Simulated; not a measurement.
# F6PdNa2, HSE06: a self-consistent calculation at fixed positions

Program: an electronic-structure code (development build), plane waves with its own PAW datasets. The cell is a known structure type with other elements put in, at an estimated volume. It was generated, and needn't be a real material.

## Input

Lengths are in Å, energies in eV and positions fractional. Keys for the starting density, mixing and convergence are left out.

```yaml
crystal:
  lattice:
    - [5.346786, 0.0, 0.0]
    - [-2.673393, 4.630455, 0.0]
    - [0.0, 0.0, 4.36478]
  atoms:
    - { symbol: F, position: [0.15, 0.85, 0.24] }
    - { symbol: F, position: [0.15, 0.3, 0.24] }
    - { symbol: F, position: [0.7, 0.85, 0.24] }
    - { symbol: F, position: [0.85, 0.15, 0.76] }
    - { symbol: F, position: [0.3, 0.15, 0.76] }
    - { symbol: F, position: [0.85, 0.7, 0.76] }
    - { symbol: Pd, position: [0.0, 0.0, 0.0] }
    - { symbol: Na, position: [0.6667, 0.3333, 0.7] }
    - { symbol: Na, position: [0.3333, 0.6667, 0.3] }
kpoints:
  mp_grid: { grid: [2, 2, 3], shift: [0, 0, 0] }
magnetization:
  spin_polarized: false
scf:
  occupations: { method: fermi_dirac }
hamiltonian:
  pseudopotentials: { kind: paw }
  xc: hse06
total_charge: 1
basis:
  ecutwfc: 420
```

## Result

The hybrid ran on the mesh above. Its free energy and density were then corrected to a 4×4×4 mesh, by adding the change that a PBE run showed between the two meshes.

- Free energy: -14793.1186 eV per cell, -1643.6798 eV per atom (its zero depends on the PAW datasets)
- Valence electrons: 77
- k-points at the start of the run: 6
- Spin: not polarised

Electrons near each atom are the smooth valence density's integral over a sphere (radii in Å: F 0.96, Pd 1.40, Na 1.40). The spheres may overlap, only waves up to 11 Å⁻¹ are summed, and the values aren't ionic charges.

| Atom | Electrons |
|---|---|
| F 1 | 6.88 |
| F 2 | 6.88 |
| F 3 | 6.88 |
| F 4 | 6.88 |
| F 5 | 6.88 |
| F 6 | 6.88 |
| Pd 7 | 20.45 |
| Na 8 | 10.61 |
| Na 9 | 10.61 |

Long-wave Fourier components of the smooth valence density, as its integral over the cell times exp(-iG·r), in electrons:

| h k l | d, Å | Re | Im |
|---|---|---|---|
| 0 1 0 | 4.630 | 17.6 | 0.00 |
| 1 0 0 | 4.630 | 17.6 | 0.00 |
| 1 -1 0 | 4.630 | 17.6 | 0.00 |
| 0 0 1 | 4.365 | 11.6 | 0.00 |
| 0 1 1 | 3.176 | 33.2 | 0.00 |
| 0 1 -1 | 3.176 | -4.47 | 0.00 |
| 1 0 1 | 3.176 | -4.47 | 0.00 |
| 1 0 -1 | 3.176 | 33.2 | 0.00 |
| 1 -1 1 | 3.176 | 33.2 | 0.00 |
| 1 -1 -1 | 3.176 | -4.47 | 0.00 |
| 1 1 0 | 2.673 | 13.5 | 0.00 |
| 1 -2 0 | 2.673 | 13.5 | 0.00 |
| 2 -1 0 | 2.673 | 13.5 | 0.00 |
| 0 2 0 | 2.315 | -10.3 | 0.00 |

This state isn't known to be the ground state.
